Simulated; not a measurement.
# SrAs4Ir6, r2SCAN: a self-consistent calculation at fixed positions

Program: an electronic-structure code (development build), plane waves with its own PAW datasets. The cell is a known structure type with other elements put in, at an estimated volume. It was generated, and needn't be a real material.

## Input

Lengths are in Å, energies in eV and positions fractional. Keys for the starting density, mixing and convergence are left out.

```yaml
crystal:
  lattice:
    - [7.3914, 0.0, 0.0]
    - [-3.6957, 6.401143, 0.0]
    - [0.0, 0.0, 3.917012]
  atoms:
    - { symbol: Sr, position: [0.0, 0.0, 0.0] }
    - { symbol: As, position: [0.8095, 0.1905, 0.5] }
    - { symbol: As, position: [0.381, 0.1905, 0.5] }
    - { symbol: As, position: [0.8095, 0.619, 0.5] }
    - { symbol: Ir, position: [0.5347, 0.4653, 0.0] }
    - { symbol: Ir, position: [0.9306, 0.4653, 0.0] }
    - { symbol: Ir, position: [0.5347, 0.0694, 0.0] }
    - { symbol: As, position: [0.3333, 0.6667, 0.0] }
    - { symbol: Ir, position: [0.2022, 0.7978, 0.5] }
    - { symbol: Ir, position: [0.5956, 0.7978, 0.5] }
    - { symbol: Ir, position: [0.2022, 0.4044, 0.5] }
kpoints:
  mp_grid: { grid: [3, 3, 5], shift: [0.0, 0.0, 0.0] }
magnetization:
  spin_polarized: false
scf:
  occupations: { method: fermi_dirac }
  lower_state_search: "off"
hamiltonian:
  pseudopotentials: { kind: paw }
  xc: r2scan
basis:
  ecutwfc: 500
```

## Result

- Free energy: -94708.6605 eV per cell, -8609.8782 eV per atom (its zero depends on the PAW datasets)
- Energy extrapolated to zero smearing: -94708.5684 eV per cell
- Valence electrons: 172
- k-points at the start of the run: 12
- Spin: not polarised

Electrons near each atom are the smooth valence density's integral over a sphere (radii in Å: Sr 1.40, As 1.40, Ir 1.40). The spheres may overlap, only waves up to 11 Å⁻¹ are summed, and the values aren't ionic charges.

| Atom | Electrons |
|---|---|
| Sr 1 | 8.14 |
| As 2 | 14.37 |
| As 3 | 14.38 |
| As 4 | 14.38 |
| Ir 5 | 16.00 |
| Ir 6 | 16.00 |
| Ir 7 | 16.00 |
| As 8 | 14.60 |
| Ir 9 | 16.09 |
| Ir 10 | 16.09 |
| Ir 11 | 16.09 |

Long-wave Fourier components of the smooth valence density, as its integral over the cell times exp(-iG·r), in electrons:

| h k l | d, Å | Re | Im |
|---|---|---|---|
| 1 0 0 | 6.401 | -17.8 | -3.07 |
| 0 1 0 | 6.401 | -17.8 | 3.07 |
| 1 -1 0 | 6.401 | -17.8 | 3.07 |
| 0 0 1 | 3.917 | -17.2 | 0.00 |
| 1 1 0 | 3.696 | -5.78 | 0.00 |
| 1 -2 0 | 3.696 | -5.78 | 0.01 |
| 2 -1 0 | 3.696 | -5.78 | 0.01 |
| 1 0 1 | 3.341 | -9.11 | 2.30 |
| 1 0 -1 | 3.341 | -9.11 | 2.30 |
| 0 1 1 | 3.341 | -9.11 | -2.30 |
| 0 1 -1 | 3.341 | -9.11 | -2.30 |
| 1 -1 1 | 3.341 | -9.11 | -2.30 |
| 1 -1 -1 | 3.341 | -9.11 | -2.30 |
| 2 0 0 | 3.201 | -2.46 | 10.8 |

This state isn't known to be the ground state.
